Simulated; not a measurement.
# NdS, PBE with spin-orbit coupling: a self-consistent calculation at fixed positions

Program: an electronic-structure code (development build), plane waves with its own PAW datasets. The cell is a known structure type with other elements put in, then strained and with its atoms displaced. It was generated, and needn't be a real material.

## Input

Lengths are in Å, energies in eV and positions fractional. Keys for the starting density, mixing and convergence are left out.

```yaml
crystal:
  lattice:
    - [-0.014274, 2.794116, 2.792011]
    - [2.773947, 1.5e-05, 2.777722]
    - [2.780041, 2.78592, -0.006078]
  atoms:
    - { symbol: Nd, position: [0.983216, 0.993471, 0.006444], spin: 3, spin_axis: [0.70636, 0.70785, -0.00154] }
    - { symbol: S, position: [0.503624, 0.478714, 0.493284] }
kpoints:
  mp_grid: { grid: [6, 6, 6], shift: [0.5, 0.0, 0.5] }
magnetization:
  noncollinear: true
  spin_orbit: true
scf:
  occupations: { method: methfessel_paxton, width: 0.0319 }
hamiltonian:
  pseudopotentials: { kind: paw_fr }
  xc: pbe
basis:
  ecutwfc: 420
```

## Result

- Free energy: -8244.3931 eV per cell, -4122.1965 eV per atom (its zero depends on the PAW datasets)
- Energy extrapolated to zero smearing: -8244.3931 eV per cell
- Valence electrons: 20
- k-points at the start of the run: 216
- Spin: spinor wavefunctions
- Total spin moment of the cell: about (0.8, 3.4, -0.3) μB

Electrons near each atom are the smooth valence density's integral over a sphere (radii in Å: Nd 1.40, S 1.32). The spheres may overlap, only waves up to 11 Å⁻¹ are summed, and the values aren't ionic charges. The spin moments are the program's own, under a smooth weight round each atom that overlaps its neighbours', so an atom can show some of a neighbour's spin and they needn't add up to the total.

| Atom | Electrons | Spin moment (x, y, z), μB |
|---|---|---|
| Nd 1 | 11.69 | 0.69, 2.90, -0.27 |
| S 2 | 5.55 | 0.00, 0.01, 0.00 |

Long-wave Fourier components of the smooth valence density, as its integral over the cell times exp(-iG·r), in electrons:

| h k l | d, Å | Re | Im |
|---|---|---|---|
| 1 0 0 | 3.233 | 4.17 | 0.84 |
| 0 0 1 | 3.220 | 4.19 | -0.42 |
| 1 1 1 | 3.211 | 4.18 | 0.30 |
| 0 1 0 | 3.211 | 4.21 | -0.11 |
| 1 0 1 | 2.790 | 8.33 | 0.43 |
| 1 1 0 | 2.788 | 8.26 | 1.13 |
| 0 1 1 | 2.784 | 8.28 | 0.41 |
| 1 0 -1 | 1.977 | 3.83 | 0.40 |
| 2 1 1 | 1.975 | 3.78 | 0.74 |
| 1 -1 0 | 1.974 | 3.82 | 0.07 |
| 0 1 -1 | 1.969 | 3.80 | 0.32 |
| 1 1 2 | 1.968 | 3.78 | 0.35 |
| 1 2 1 | 1.963 | 3.71 | 0.66 |
| 2 1 0 | 1.686 | 1.62 | 0.46 |

This state isn't known to be the ground state. An open f shell has many self-consistent states, and a run often ends in a higher one.
